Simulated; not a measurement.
# K6B2Sb4, LDA: a self-consistent calculation at fixed positions

Program: an electronic-structure code (development build), plane waves with its own PAW datasets. The cell is a known structure type with other elements put in, at an estimated volume, with no exact symmetry. It was generated, and needn't be a real material.

## Input

Lengths are in Å, energies in eV and positions fractional. Keys for the starting density, mixing and convergence are left out.

```yaml
crystal:
  lattice:
    - [5.05074042, 4.75897109, -0.02998072]
    - [4.93115198, -4.63309097, -0.26323789]
    - [3.70505674, -0.17729997, -8.84984493]
  atoms:
    - { symbol: K, position: [0.163005, 0.247203, 0.523826] }
    - { symbol: K, position: [0.757023, 0.808894, 0.987891] }
    - { symbol: K, position: [0.831016, 0.747212, 0.474433] }
    - { symbol: K, position: [0.25811, 0.16903, 0.005523] }
    - { symbol: B, position: [0.724781, 0.245537, 0.769992] }
    - { symbol: B, position: [0.264377, 0.722554, 0.245624] }
    - { symbol: K, position: [0.358482, 0.622033, 0.773657] }
    - { symbol: K, position: [0.659545, 0.364326, 0.227418] }
    - { symbol: Sb, position: [0.623527, 0.158844, 0.641927] }
    - { symbol: Sb, position: [0.872741, 0.406774, 0.863497] }
    - { symbol: Sb, position: [0.381807, 0.833131, 0.346316] }
    - { symbol: Sb, position: [0.122668, 0.547672, 0.176094] }
kpoints:
  mp_grid: { grid: [3, 3, 2], shift: [0.0, 0.0, 0.5] }
magnetization:
  spin_polarized: false
scf:
  occupations: { method: fermi_dirac }
  lower_state_search: "off"
hamiltonian:
  pseudopotentials: { kind: paw }
  xc: lda
basis:
  ecutwfc: 420
```

## Result

- Free energy: -34619.8730 eV per cell, -2884.9894 eV per atom (its zero depends on the PAW datasets)
- Energy extrapolated to zero smearing: -34619.8720 eV per cell
- Valence electrons: 120
- k-points at the start of the run: 9
- Spin: not polarised

Electrons near each atom are the smooth valence density's integral over a sphere (radii in Å: K 1.40, B 1.15, Sb 1.40). The spheres may overlap, only waves up to 11 Å⁻¹ are summed, and the values aren't ionic charges.

| Atom | Electrons |
|---|---|
| K 1 | 7.83 |
| K 2 | 7.85 |
| K 3 | 7.82 |
| K 4 | 7.84 |
| B 5 | 3.04 |
| B 6 | 3.30 |
| K 7 | 7.82 |
| K 8 | 7.84 |
| Sb 9 | 13.54 |
| Sb 10 | 13.33 |
| Sb 11 | 13.62 |
| Sb 12 | 13.44 |

Long-wave Fourier components of the smooth valence density, as its integral over the cell times exp(-iG·r), in electrons:

| h k l | d, Å | Re | Im |
|---|---|---|---|
| 0 0 1 | 8.729 | 1.69 | -2.38 |
| 1 0 0 | 6.674 | -2.38 | 1.22 |
| 0 1 0 | 6.390 | -14.4 | -3.12 |
| 0 1 1 | 6.210 | 6.62 | 0.85 |
| 1 0 1 | 6.156 | -8.85 | -0.14 |
| 1 1 1 | 4.958 | -7.29 | -0.51 |
| 1 0 -1 | 4.726 | 31.3 | 2.83 |
| 1 -1 0 | 4.690 | -28.3 | 2.97 |
| 1 1 0 | 4.544 | -9.18 | -1.51 |
| 0 1 -1 | 4.503 | -34.5 | -5.04 |
| 0 0 2 | 4.364 | -6.19 | 2.82 |
| 0 1 2 | 4.319 | 1.88 | -3.42 |
| 1 -1 -1 | 4.223 | 3.01 | -3.35 |
| 1 0 2 | 4.204 | 10.5 | 5.39 |

This state isn't known to be the ground state.
